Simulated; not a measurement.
# BSmCu3, PBE: a self-consistent calculation at fixed positions

Program: an electronic-structure code (development build), plane waves with its own PAW datasets. The cell is a known structure type with other elements put in, at an estimated volume. It was generated, and needn't be a real material.

## Input

Lengths are in Å, energies in eV and positions fractional. Keys for the starting density, mixing and convergence are left out.

```yaml
crystal:
  lattice:
    - [4.06585753, 0.0, 0.0]
    - [0.0, 4.06585753, 0.0]
    - [0.0, 0.0, 4.06585753]
  atoms:
    - { symbol: B, position: [0.5, 0.5, 0.5] }
    - { symbol: Sm, position: [0.0, 0.0, 0.0], spin: 5.0 }
    - { symbol: Cu, position: [0.0, 0.5, 0.5], spin: 1.0 }
    - { symbol: Cu, position: [0.5, 0.0, 0.5], spin: 1.0 }
    - { symbol: Cu, position: [0.5, 0.5, 0.0], spin: 1.0 }
kpoints:
  mp_grid: { grid: [5, 5, 5], shift: [0.0, 0.0, 0.0] }
magnetization:
  spin_polarized: true
scf:
  occupations: { method: fermi_dirac }
hamiltonian:
  pseudopotentials: { kind: paw }
  xc: pbe
basis:
  ecutwfc: 420
```

## Result

- Free energy: -28275.7450 eV per cell, -5655.1490 eV per atom (its zero depends on the PAW datasets)
- Energy extrapolated to zero smearing: -28275.6172 eV per cell
- Valence electrons: 76
- k-points at the start of the run: 63 (the crystal's symmetry wasn't imposed)
- Spin: collinear
- Total spin moment of the cell: about 5.7 μB

Electrons near each atom are the smooth valence density's integral over a sphere (radii in Å: B 1.15, Sm 1.40, Cu 1.40). The spheres may overlap, only waves up to 11 Å⁻¹ are summed, and the values aren't ionic charges. The spin moments are the program's own, from other spheres that don't overlap.

| Atom | Electrons | Spin moment, μB |
|---|---|---|
| B 1 | 3.09 | -0.03 |
| Sm 2 | 13.71 | 5.48 |
| Cu 3 | 18.79 | -0.01 |
| Cu 4 | 18.79 | -0.01 |
| Cu 5 | 18.79 | -0.01 |

Long-wave Fourier components of the smooth valence density, as its integral over the cell times exp(-iG·r), in electrons:

| h k l | d, Å | Re | Im |
|---|---|---|---|
| 0 0 1 | 4.066 | -7.20 | 0.00 |
| 0 1 0 | 4.066 | -7.20 | 0.00 |
| 1 0 0 | 4.066 | -7.20 | 0.00 |
| 0 1 1 | 2.875 | -4.58 | 0.00 |
| 0 1 -1 | 2.875 | -4.58 | 0.00 |
| 1 0 1 | 2.875 | -4.58 | 0.00 |
| 1 0 -1 | 2.875 | -4.58 | 0.00 |
| 1 1 0 | 2.875 | -4.58 | 0.00 |
| 1 -1 0 | 2.875 | -4.58 | 0.00 |
| 1 1 1 | 2.347 | 43.9 | 0.00 |
| 1 1 -1 | 2.347 | 43.9 | 0.00 |
| 1 -1 1 | 2.347 | 43.9 | 0.00 |
| 1 -1 -1 | 2.347 | 43.9 | 0.00 |
| 0 0 2 | 2.033 | 40.2 | 0.00 |

This state isn't known to be the ground state. An open f shell has many self-consistent states, and a run often ends in a higher one.
